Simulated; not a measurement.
# Li4Ge2Mg, RPBE with spin-orbit coupling: a self-consistent calculation at fixed positions

Program: an electronic-structure code (development build), plane waves with its own PAW datasets. The cell is a known structure type with other elements put in, at an estimated volume. It was generated, and needn't be a real material.

## Input

Lengths are in Å, energies in eV and positions fractional. Keys for the starting density, mixing and convergence are left out.

```yaml
crystal:
  lattice:
    - [4.800678, 0.0, 0.0]
    - [-2.400339, 4.15751, 0.0]
    - [-2.400339, 1.385837, 6.162782]
  atoms:
    - { symbol: Li, position: [0.787, 0.213, 0.361] }
    - { symbol: Li, position: [0.213, 0.787, 0.639] }
    - { symbol: Li, position: [0.927, 0.073, 0.781] }
    - { symbol: Li, position: [0.073, 0.927, 0.219] }
    - { symbol: Ge, position: [0.635, 0.365, 0.905] }
    - { symbol: Ge, position: [0.365, 0.635, 0.095] }
    - { symbol: Mg, position: [0.5, 0.5, 0.5] }
kpoints:
  mp_grid: { grid: [5, 5, 3], shift: [0.5, 0.5, 0.5] }
magnetization:
  noncollinear: true
  spin_orbit: true
scf:
  occupations: { method: cold, width: 0.0904 }
hamiltonian:
  pseudopotentials: { kind: paw_fr }
  xc: rpbe
basis:
  ecutwfc: 420
```

## Result

- Free energy: -11350.3978 eV per cell, -1621.4854 eV per atom (its zero depends on the PAW datasets)
- Energy extrapolated to zero smearing: -11350.3969 eV per cell
- Valence electrons: 50
- k-points at the start of the run: 24
- Spin: spinor wavefunctions, with every site's spin moment under 0.01 μB

Electrons near each atom are the smooth valence density's integral over a sphere (radii in Å: Li 1.40, Ge 1.40, Mg 1.40). The spheres may overlap, only waves up to 11 Å⁻¹ are summed, and the values aren't ionic charges.

| Atom | Electrons |
|---|---|
| Li 1 | 2.67 |
| Li 2 | 2.67 |
| Li 3 | 2.61 |
| Li 4 | 2.61 |
| Ge 5 | 12.77 |
| Ge 6 | 12.77 |
| Mg 7 | 9.16 |

Long-wave Fourier components of the smooth valence density, as its integral over the cell times exp(-iG·r), in electrons:

| h k l | d, Å | Re | Im |
|---|---|---|---|
| 0 0 1 | 6.163 | 9.54 | 0.00 |
| 0 1 0 | 4.056 | -18.0 | 0.00 |
| 1 0 0 | 4.056 | -18.0 | 0.00 |
| 1 -1 -1 | 4.056 | -17.9 | 0.00 |
| 0 1 1 | 3.792 | 3.87 | 0.00 |
| 1 0 -1 | 3.792 | 3.87 | 0.00 |
| 1 -1 0 | 3.792 | 3.81 | 0.00 |
| 0 1 -1 | 3.091 | -10.6 | 0.00 |
| 1 0 1 | 3.091 | -10.6 | 0.00 |
| 1 -1 -2 | 3.091 | -10.6 | 0.00 |
| 0 0 2 | 3.081 | 10.2 | 0.00 |
| 0 1 2 | 2.763 | 2.40 | 0.00 |
| 1 0 -2 | 2.763 | 2.40 | 0.00 |
| 1 -1 1 | 2.763 | 2.40 | 0.00 |

This state isn't known to be the ground state.
